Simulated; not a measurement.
# K2Au2S2, a composed functional: a self-consistent calculation at fixed positions

Program: an electronic-structure code (development build), plane waves with its own PAW datasets. The cell is strained, with displaced atoms. It was generated, and needn't be a real material.

## Input

Lengths are in Å, energies in eV and positions fractional. Keys for the starting density, mixing and convergence are left out.

```yaml
crystal:
  lattice:
    - [3.291519, 3.994666, 0.00713]
    - [3.238265, -3.9519, -0.120178]
    - [0.116922, -0.105738, -6.318268]
  atoms:
    - { symbol: K, position: [0.364894, 0.642369, 0.742523] }
    - { symbol: K, position: [0.619274, 0.382631, 0.208931] }
    - { symbol: Au, position: [0.964045, 0.991247, 0.981623] }
    - { symbol: Au, position: [0.993967, 0.996848, 0.503549] }
    - { symbol: S, position: [0.767129, 0.186585, 0.75506] }
    - { symbol: S, position: [0.207249, 0.791338, 0.259876] }
kpoints:
  mp_grid: { grid: [2, 2, 2], shift: [0, 0, 0] }
magnetization:
  spin_polarized: false
scf:
  occupations: { method: fermi_dirac }
hamiltonian:
  pseudopotentials: { kind: paw }
  xc:
    exchange: pbe
    correlation: pbe
    exx: { coeff: 0.471, omega: 0.148 }
basis:
  ecutwfc: 420
```

## Result

The hybrid ran on the mesh above. Its free energy and density were then corrected to a 4×4×3 mesh, by adding the change that a PBE run showed between the two meshes.

- Free energy: -31199.5153 eV per cell, -5199.9192 eV per atom (its zero depends on the PAW datasets)
- Valence electrons: 68
- k-points at the start of the run: 8
- Spin: not polarised

Electrons near each atom are the smooth valence density's integral over a sphere (radii in Å: K 1.40, Au 1.40, S 1.32). The spheres may overlap, only waves up to 11 Å⁻¹ are summed, and the values aren't ionic charges.

| Atom | Electrons |
|---|---|
| K 1 | 7.83 |
| K 2 | 7.82 |
| Au 3 | 18.17 |
| Au 4 | 18.00 |
| S 5 | 5.77 |
| S 6 | 5.44 |

Long-wave Fourier components of the smooth valence density, as the integral over the cell of the density times exp(-iG·r), in electrons:

| h k l | d, Å | Re | Im |
|---|---|---|---|
| 0 0 1 | 6.313 | 1.29 | 2.55 |
| 1 0 0 | 5.078 | 23.4 | 3.80 |
| 0 1 0 | 5.008 | 25.1 | 2.17 |
| 0 1 1 | 4.019 | -2.78 | 1.90 |
| 1 -1 0 | 3.971 | 20.9 | 2.54 |
| 1 0 1 | 3.970 | -0.68 | 5.93 |
| 1 0 -1 | 3.943 | -2.30 | 2.68 |
| 0 1 -1 | 3.834 | 0.68 | -4.09 |
| 1 -1 -1 | 3.413 | 14.2 | 0.10 |
| 1 -1 1 | 3.312 | -13.9 | 0.75 |
| 1 1 0 | 3.263 | 41.0 | 4.76 |
| 0 0 2 | 3.156 | 8.47 | -0.29 |
| 1 1 1 | 2.942 | -0.45 | 4.11 |
| 1 1 -1 | 2.857 | 1.30 | 0.87 |

This state isn't known to be the ground state.
